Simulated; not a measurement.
# F6Ti2, PBE +U: a self-consistent calculation at fixed positions

Program: an electronic-structure code (development build), plane waves with its own PAW datasets. The cell matches entry 1540115 of the Crystallography Open Database, at 0.969 times its volume per atom.

## Input

Lengths are in Å, energies in eV and positions fractional. Keys for the starting density, mixing and convergence are left out.

```yaml
crystal:
  lattice:
    - [2.68864839, 1.55228896, 4.5000843]
    - [-2.68864839, 1.55228896, 4.5000843]
    - [0.0, -3.10458781, 4.5000843]
  atoms:
    - { symbol: F, position: [0.8103, 0.6897, 0.25] }
    - { symbol: F, position: [0.25, 0.8103, 0.6897] }
    - { symbol: F, position: [0.6897, 0.25, 0.8103] }
    - { symbol: F, position: [0.1897, 0.3103, 0.75] }
    - { symbol: F, position: [0.75, 0.1897, 0.3103] }
    - { symbol: F, position: [0.3103, 0.75, 0.1897] }
    - { symbol: Ti, position: [0.0, 0.0, 0.0] }
    - { symbol: Ti, position: [0.5, 0.5, 0.5] }
kpoints:
  mp_grid: { grid: [4, 4, 4], shift: [0.5, 0.5, 0.5] }
magnetization:
  spin_polarized: true
scf:
  occupations: { method: fermi_dirac }
hamiltonian:
  pseudopotentials: { kind: paw }
  xc: pbe
  hubbard:
    projectors: all-electron-ortho-atomic
    sites: [{ species: Ti, l: d, u_eff: 2.08 }]
total_charge: -1
basis:
  ecutwfc: 420
```

## Result

- Free energy: -9849.8275 eV per cell, -1231.2284 eV per atom (its zero depends on the PAW datasets)
- Energy extrapolated to zero smearing: -9849.7982 eV per cell
- Valence electrons: 67
- k-points at the start of the run: 32 (the crystal's symmetry wasn't imposed)
- Spin: collinear
- Total spin moment of the cell: about 3.0 μB

Electrons near each atom are the smooth valence density's integral over a sphere (radii in Å: F 0.96, Ti 1.40). The spheres may overlap, only waves up to 11 Å⁻¹ are summed, and the values aren't ionic charges. The spin moments are the program's own, from other spheres that don't overlap.

| Atom | Electrons | Spin moment, μB |
|---|---|---|
| F 1 | 6.81 | 0.01 |
| F 2 | 6.82 | 0.01 |
| F 3 | 6.81 | 0.01 |
| F 4 | 6.81 | 0.01 |
| F 5 | 6.82 | 0.01 |
| F 6 | 6.81 | 0.01 |
| Ti 7 | 12.00 | 1.02 |
| Ti 8 | 12.00 | 1.02 |

Long-wave Fourier components of the smooth valence density, as its integral over the cell times exp(-iG·r), in electrons:

| h k l | d, Å | Re | Im |
|---|---|---|---|
| 0 1 1 | 3.833 | 27.5 | 0.00 |
| 1 0 1 | 3.833 | 27.5 | 0.00 |
| 1 1 0 | 3.833 | 27.5 | 0.00 |
| 1 1 2 | 2.733 | 4.62 | 0.00 |
| 1 2 1 | 2.733 | 4.62 | 0.00 |
| 2 1 1 | 2.733 | 4.64 | 0.00 |
| 0 1 -1 | 2.689 | 1.70 | 0.00 |
| 1 0 -1 | 2.689 | 1.71 | 0.00 |
| 1 -1 0 | 2.689 | 1.71 | 0.00 |
| 2 1 2 | 2.336 | 0.16 | 0.00 |
| 2 2 1 | 2.336 | -0.16 | 0.00 |
| 0 1 2 | 2.308 | 13.2 | 0.00 |
| 1 0 2 | 2.308 | -13.0 | 0.00 |
| 0 2 1 | 2.308 | -13.2 | 0.00 |

This state isn't known to be the ground state.
